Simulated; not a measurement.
# Ge2I4, PBE: a self-consistent calculation at fixed positions

Program: an electronic-structure code (development build), plane waves with its own PAW datasets. The cell is strained, with displaced atoms. It was generated, and needn't be a real material.

## Input

Lengths are in Å, energies in eV and positions fractional. Keys for the starting density, mixing and convergence are left out.

```yaml
crystal:
  lattice:
    - [6.225307, 3.661532, -0.237492]
    - [-2.081391, 3.672426, -0.036259]
    - [-0.162984, -0.16192, 6.529752]
  atoms:
    - { symbol: Ge, position: [0.013492, 0.979154, 0.023523] }
    - { symbol: Ge, position: [0.518117, 0.47306, 0.007418] }
    - { symbol: I, position: [0.169699, 0.504592, 0.214045] }
    - { symbol: I, position: [0.672579, 0.990031, 0.240979] }
    - { symbol: I, position: [0.179499, 0.489126, 0.759462] }
    - { symbol: I, position: [0.672042, 0.019766, 0.742574] }
kpoints:
  mp_grid: { grid: [3, 4, 3], shift: [0.0, 0.0, 0.0] }
magnetization:
  spin_polarized: false
scf:
  occupations: { method: fermi_dirac }
  lower_state_search: "off"
hamiltonian:
  pseudopotentials: { kind: paw }
  xc: pbe
basis:
  ecutwfc: 420
```

## Result

- Free energy: -38639.7922 eV per cell, -6439.9654 eV per atom (its zero depends on the PAW datasets)
- Energy extrapolated to zero smearing: -38639.7740 eV per cell
- Valence electrons: 96
- k-points at the start of the run: 19
- Spin: not polarised

Electrons near each atom are the smooth valence density's integral over a sphere (radii in Å: Ge 1.40, I 1.40). The spheres may overlap, only waves up to 11 Å⁻¹ are summed, and the values aren't ionic charges.

| Atom | Electrons |
|---|---|
| Ge 1 | 12.72 |
| Ge 2 | 12.67 |
| I 3 | 15.22 |
| I 4 | 15.14 |
| I 5 | 15.16 |
| I 6 | 15.13 |

Long-wave Fourier components of the smooth valence density, as its integral over the cell times exp(-iG·r), in electrons:

| h k l | d, Å | Re | Im |
|---|---|---|---|
| 1 0 0 | 7.209 | -0.36 | 0.18 |
| 0 0 1 | 6.518 | 29.4 | -1.93 |
| 1 0 -1 | 5.004 | 1.07 | -1.12 |
| 1 0 1 | 4.682 | 2.26 | -4.63 |
| 0 1 0 | 4.220 | -0.02 | -1.72 |
| 1 1 0 | 3.666 | -0.31 | 42.9 |
| 1 -1 0 | 3.618 | -1.36 | 36.0 |
| 2 0 0 | 3.605 | -5.99 | -42.3 |
| 0 1 -1 | 3.570 | -6.56 | 1.08 |
| 0 1 1 | 3.516 | 0.25 | -1.58 |
| 1 1 -1 | 3.264 | 19.2 | 4.44 |
| 0 0 2 | 3.259 | -22.4 | -9.49 |
| 2 0 -1 | 3.247 | 18.6 | -3.53 |
| 1 -1 -1 | 3.189 | 18.2 | 0.25 |

This state isn't known to be the ground state.
